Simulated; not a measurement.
# Er2S4Rb2NaBeH3, r2SCAN: a self-consistent calculation at fixed positions

Program: an electronic-structure code (development build), plane waves with its own PAW datasets. The cell is a stack of two films. It was generated, and needn't be a real material.

## Input

Lengths are in Å, energies in eV and positions fractional. Keys for the starting density, mixing and convergence are left out.

```yaml
crystal:
  lattice:
    - [3.601078, -0.060288, 0.038985]
    - [-1.0499, 3.323613, -0.005907]
    - [0.221775, 0.029825, 20.701788]
  atoms:
    - { symbol: Er, position: [0.126807, 0.341716, 0.141501] }
    - { symbol: Er, position: [0.78246, 0.692997, 0.564133] }
    - { symbol: S, position: [0.788681, 0.70495, 0.218839] }
    - { symbol: S, position: [0.453498, 0.019927, 0.647304] }
    - { symbol: S, position: [0.441259, 0.019886, 0.06203] }
    - { symbol: S, position: [0.156635, 0.359688, 0.482428] }
    - { symbol: Rb, position: [0.436564, 0.983661, 0.362023] }
    - { symbol: Rb, position: [0.124425, 0.30046, 0.770156] }
    - { symbol: Na, position: [0.48064, 0.442942, 0.959837] }
    - { symbol: Be, position: [0.017576, 0.986916, 0.881499] }
    - { symbol: H, position: [0.027551, 0.030172, 0.961133] }
    - { symbol: H, position: [0.512076, 0.974652, 0.879985] }
    - { symbol: H, position: [0.966705, 0.509528, 0.891933] }
kpoints:
  mp_grid: { grid: [5, 5, 1], shift: [0.5, 0.5, 0.5] }
magnetization:
  spin_polarized: false
scf:
  occupations: { method: fermi_dirac, width: 0.0243 }
  lower_state_search: standard
hamiltonian:
  pseudopotentials: { kind: paw }
  xc: r2scan
basis:
  ecutwfc: 500
```

## Result

- Free energy: -36012.4388 eV per cell, -2770.1876 eV per atom (its zero depends on the PAW datasets)
- Energy extrapolated to zero smearing: -36012.3945 eV per cell
- Valence electrons: 100
- k-points at the start of the run: 13
- Spin: not polarised

Electrons near each atom are the smooth valence density's integral over a sphere (radii in Å: Er 1.40, S 1.32, Rb 1.40, Na 1.40, Be 1.31, H 0.66). The spheres may overlap, only waves up to 11 Å⁻¹ are summed, and the values aren't ionic charges.

| Atom | Electrons |
|---|---|
| Er 1 | 20.08 |
| Er 2 | 20.01 |
| S 3 | 5.39 |
| S 4 | 5.41 |
| S 5 | 5.44 |
| S 6 | 5.40 |
| Rb 7 | 7.48 |
| Rb 8 | 7.52 |
| Na 9 | 8.52 |
| Be 10 | 1.84 |
| H 11 | 0.65 |
| H 12 | 0.63 |
| H 13 | 0.67 |

Long-wave Fourier components of the smooth valence density, as its integral over the cell times exp(-iG·r), in electrons:

| h k l | d, Å | Re | Im |
|---|---|---|---|
| 0 0 1 | 20.698 | -1.16 | -5.25 |
| 0 0 2 | 10.349 | 12.6 | -27.6 |
| 0 0 3 | 6.899 | -17.2 | 7.76 |
| 0 0 4 | 5.175 | -12.8 | -4.80 |
| 0 0 5 | 4.140 | 7.04 | 36.0 |
| 0 0 6 | 3.450 | -2.69 | 5.99 |
| 1 0 0 | 3.415 | 3.99 | -3.67 |
| 1 0 1 | 3.381 | -10.2 | -22.2 |
| 1 0 -1 | 3.358 | 8.77 | -14.3 |
| 0 1 0 | 3.306 | -12.2 | -4.94 |
| 0 1 1 | 3.266 | -13.3 | -20.8 |
| 1 0 2 | 3.264 | -4.76 | -4.03 |
| 0 1 -1 | 3.262 | 1.83 | -22.4 |
| 1 0 -2 | 3.223 | -10.8 | 22.7 |

This state isn't known to be the ground state.
